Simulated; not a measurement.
# S3Sr2Pd, PBE: a self-consistent calculation at fixed positions

Program: an electronic-structure code (development build), plane waves with its own PAW datasets. The cell is a known structure type with other elements put in, then strained and with its atoms displaced. It was generated, and needn't be a real material.

## Input

Lengths are in Å, energies in eV and positions fractional. Keys for the starting density, mixing and convergence are left out.

```yaml
crystal:
  lattice:
    - [-0.010837, -0.001845, 3.902342]
    - [0.003855, -4.377927, 0.002063]
    - [7.152667, 2.183627, -1.971871]
  atoms:
    - { symbol: S, position: [0.012856, 0.997198, 0.983979] }
    - { symbol: Sr, position: [0.37741, 0.861817, 0.692642] }
    - { symbol: Sr, position: [0.656303, 0.148719, 0.309352] }
    - { symbol: Pd, position: [0.014975, 0.485363, 0.989145] }
    - { symbol: S, position: [0.140809, 0.636197, 0.295301] }
    - { symbol: S, position: [0.829431, 0.353708, 0.701613] }
kpoints:
  mp_grid: { grid: [5, 4, 3], shift: [0.5, 0.5, 0.0] }
magnetization:
  spin_polarized: false
scf:
  occupations: { method: fermi_dirac }
  lower_state_search: "off"
hamiltonian:
  pseudopotentials: { kind: paw }
  xc: pbe
basis:
  ecutwfc: 420
```

## Result

- Free energy: -16774.2444 eV per cell, -2795.7074 eV per atom (its zero depends on the PAW datasets)
- Energy extrapolated to zero smearing: -16774.2388 eV per cell
- Valence electrons: 56
- k-points at the start of the run: 30
- Spin: not polarised

Electrons near each atom are the smooth valence density's integral over a sphere (radii in Å: S 1.32, Sr 1.40, Pd 1.40). The spheres may overlap, only waves up to 11 Å⁻¹ are summed, and the values aren't ionic charges.

| Atom | Electrons |
|---|---|
| S 1 | 5.81 |
| Sr 2 | 8.19 |
| Sr 3 | 8.13 |
| Pd 4 | 18.12 |
| S 5 | 5.62 |
| S 6 | 5.80 |

Long-wave Fourier components of the smooth valence density, as its integral over the cell times exp(-iG·r), in electrons:

| h k l | d, Å | Re | Im |
|---|---|---|---|
| 0 0 1 | 7.149 | 12.6 | 1.67 |
| 0 1 0 | 4.188 | -7.22 | -1.64 |
| 0 1 -1 | 4.184 | -8.12 | -0.98 |
| 1 0 -1 | 3.770 | 15.7 | -1.85 |
| 1 0 0 | 3.759 | 13.5 | -0.38 |
| 0 0 2 | 3.575 | 2.15 | 2.45 |
| 0 1 1 | 3.227 | -13.1 | -0.97 |
| 0 1 -2 | 3.221 | -13.4 | 0.26 |
| 1 0 -2 | 3.028 | 18.1 | -4.67 |
| 1 0 1 | 3.011 | 17.8 | -1.79 |
| 1 1 -1 | 2.914 | -22.6 | 0.94 |
| 1 -1 0 | 2.912 | -22.5 | 2.19 |
| 1 -1 -1 | 2.702 | -4.07 | 2.06 |
| 1 1 -2 | 2.702 | -3.04 | 0.50 |

This state isn't known to be the ground state.
